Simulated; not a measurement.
# TaAl3, r2SCAN: a self-consistent calculation at fixed positions

Program: an electronic-structure code (development build), plane waves with its own PAW datasets. The cell matches entry 4312726 of the Crystallography Open Database, at 1.002 times its volume per atom.

## Input

Lengths are in Å, energies in eV and positions fractional. Keys for the starting density, mixing and convergence are left out.

```yaml
crystal:
  lattice:
    - [0.0, 3.844252, 0.0]
    - [3.844252, 0.0, 0.0]
    - [1.922126, 1.922126, -4.273493]
  atoms:
    - { symbol: Ta, position: [0.5, 0.5, 0.0] }
    - { symbol: Al, position: [0.0, 0.0, 0.0] }
    - { symbol: Al, position: [0.75, 0.25, 0.5] }
    - { symbol: Al, position: [0.25, 0.75, 0.5] }
kpoints:
  mp_grid: { grid: [5, 5, 4], shift: [0.0, 0.0, 0.0] }
magnetization:
  spin_polarized: false
scf:
  occupations: { method: fermi_dirac }
  lower_state_search: "off"
hamiltonian:
  pseudopotentials: { kind: paw }
  xc: r2scan
basis:
  ecutwfc: 500
```

## Result

- Free energy: -11567.0208 eV per cell, -2891.7552 eV per atom (its zero depends on the PAW datasets)
- Energy extrapolated to zero smearing: -11567.0087 eV per cell
- Valence electrons: 22
- k-points at the start of the run: 33
- Spin: not polarised

Electrons near each atom are the smooth valence density's integral over a sphere (radii in Å: Ta 1.40, Al 1.40). The spheres may overlap, only waves up to 11 Å⁻¹ are summed, and the values aren't ionic charges.

| Atom | Electrons |
|---|---|
| Ta 1 | 11.32 |
| Al 2 | 2.38 |
| Al 3 | 2.33 |
| Al 4 | 2.33 |

Long-wave Fourier components of the smooth valence density, as its integral over the cell times exp(-iG·r), in electrons:

| h k l | d, Å | Re | Im |
|---|---|---|---|
| 0 0 1 | 4.274 | 7.72 | 0.00 |
| 0 1 0 | 3.506 | -6.94 | 0.00 |
| 0 1 1 | 3.506 | -6.94 | 0.00 |
| 1 0 0 | 3.506 | -6.94 | 0.00 |
| 1 0 1 | 3.506 | -6.94 | 0.00 |
| 1 1 1 | 2.718 | 5.49 | 0.00 |
| 1 -1 0 | 2.718 | 5.50 | 0.00 |
| 1 1 0 | 2.294 | 4.38 | 0.00 |
| 1 -1 1 | 2.294 | 4.38 | 0.00 |
| 1 -1 -1 | 2.294 | 4.38 | 0.00 |
| 1 1 2 | 2.294 | 4.38 | 0.00 |
| 0 1 2 | 2.289 | -4.30 | 0.00 |
| 0 1 -1 | 2.289 | -4.30 | 0.00 |
| 1 0 2 | 2.289 | -4.30 | 0.00 |

This state isn't known to be the ground state.
